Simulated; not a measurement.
# S4PbMo2, PBE with spin-orbit coupling: a self-consistent calculation at fixed positions

Program: an electronic-structure code (development build), plane waves with its own PAW datasets. The cell is a known structure type with other elements put in, then strained and with its atoms displaced. It was generated, and needn't be a real material.

## Input

Lengths are in Å, energies in eV and positions fractional. Keys for the starting density, mixing and convergence are left out.

```yaml
crystal:
  lattice:
    - [-0.085079, 3.446845, -0.112286]
    - [2.900142, -1.996045, 5.90535]
    - [6.268277, -0.156408, 0.036335]
  atoms:
    - { symbol: S, position: [0.357925, 0.703439, 0.982043] }
    - { symbol: S, position: [0.612741, 0.253834, 0.028013] }
    - { symbol: Pb, position: [0.002359, 0.000202, 0.978658] }
    - { symbol: S, position: [0.856674, 0.785975, 0.469523] }
    - { symbol: S, position: [0.111436, 0.199443, 0.5482] }
    - { symbol: Mo, position: [0.276104, 0.524076, 0.678516], spin: 2, spin_axis: [0.99967, -0.02494, 0.00579] }
    - { symbol: Mo, position: [0.734296, 0.490747, 0.307662], spin: 2, spin_axis: [0.99967, -0.02494, 0.00579] }
kpoints:
  mp_grid: { grid: [6, 3, 3], shift: [0.5, 0.5, 0.5] }
magnetization:
  noncollinear: true
  spin_orbit: true
scf:
  occupations: { method: fermi_dirac }
hamiltonian:
  pseudopotentials: { kind: paw_fr }
  xc: pbe
basis:
  ecutwfc: 420
```

## Result

- Free energy: -25467.4387 eV per cell, -3638.2055 eV per atom (its zero depends on the PAW datasets)
- Energy extrapolated to zero smearing: -25467.3743 eV per cell
- Valence electrons: 66
- k-points at the start of the run: 54
- Spin: spinor wavefunctions, with every site's spin moment under 0.01 μB

Electrons near each atom are the smooth valence density's integral over a sphere (radii in Å: S 1.32, Pb 1.40, Mo 1.40). The spheres may overlap, only waves up to 11 Å⁻¹ are summed, and the values aren't ionic charges.

| Atom | Electrons |
|---|---|
| S 1 | 5.53 |
| S 2 | 5.48 |
| Pb 3 | 12.46 |
| S 4 | 5.58 |
| S 5 | 5.50 |
| Mo 6 | 12.72 |
| Mo 7 | 12.59 |

Long-wave Fourier components of the smooth valence density, as its integral over the cell times exp(-iG·r), in electrons:

| h k l | d, Å | Re | Im |
|---|---|---|---|
| 0 1 0 | 5.823 | -10.7 | 0.99 |
| 0 0 1 | 5.616 | 2.28 | 1.31 |
| 0 1 1 | 5.413 | 14.9 | 1.15 |
| 0 1 -1 | 3.366 | 13.5 | -2.19 |
| 1 -1 0 | 3.358 | 10.5 | 0.35 |
| 1 0 0 | 3.239 | 5.80 | -0.02 |
| 0 2 1 | 3.235 | 5.14 | 0.20 |
| 0 1 2 | 3.128 | 16.0 | 2.49 |
| 1 -1 -1 | 3.082 | 15.4 | -1.97 |
| 1 0 1 | 2.948 | 16.4 | 0.72 |
| 0 2 0 | 2.912 | 12.9 | -3.08 |
| 0 0 2 | 2.808 | 5.56 | 0.23 |
| 1 -2 -1 | 2.768 | -0.22 | -1.71 |
| 1 -1 1 | 2.717 | -13.3 | 0.29 |

This state isn't known to be the ground state.
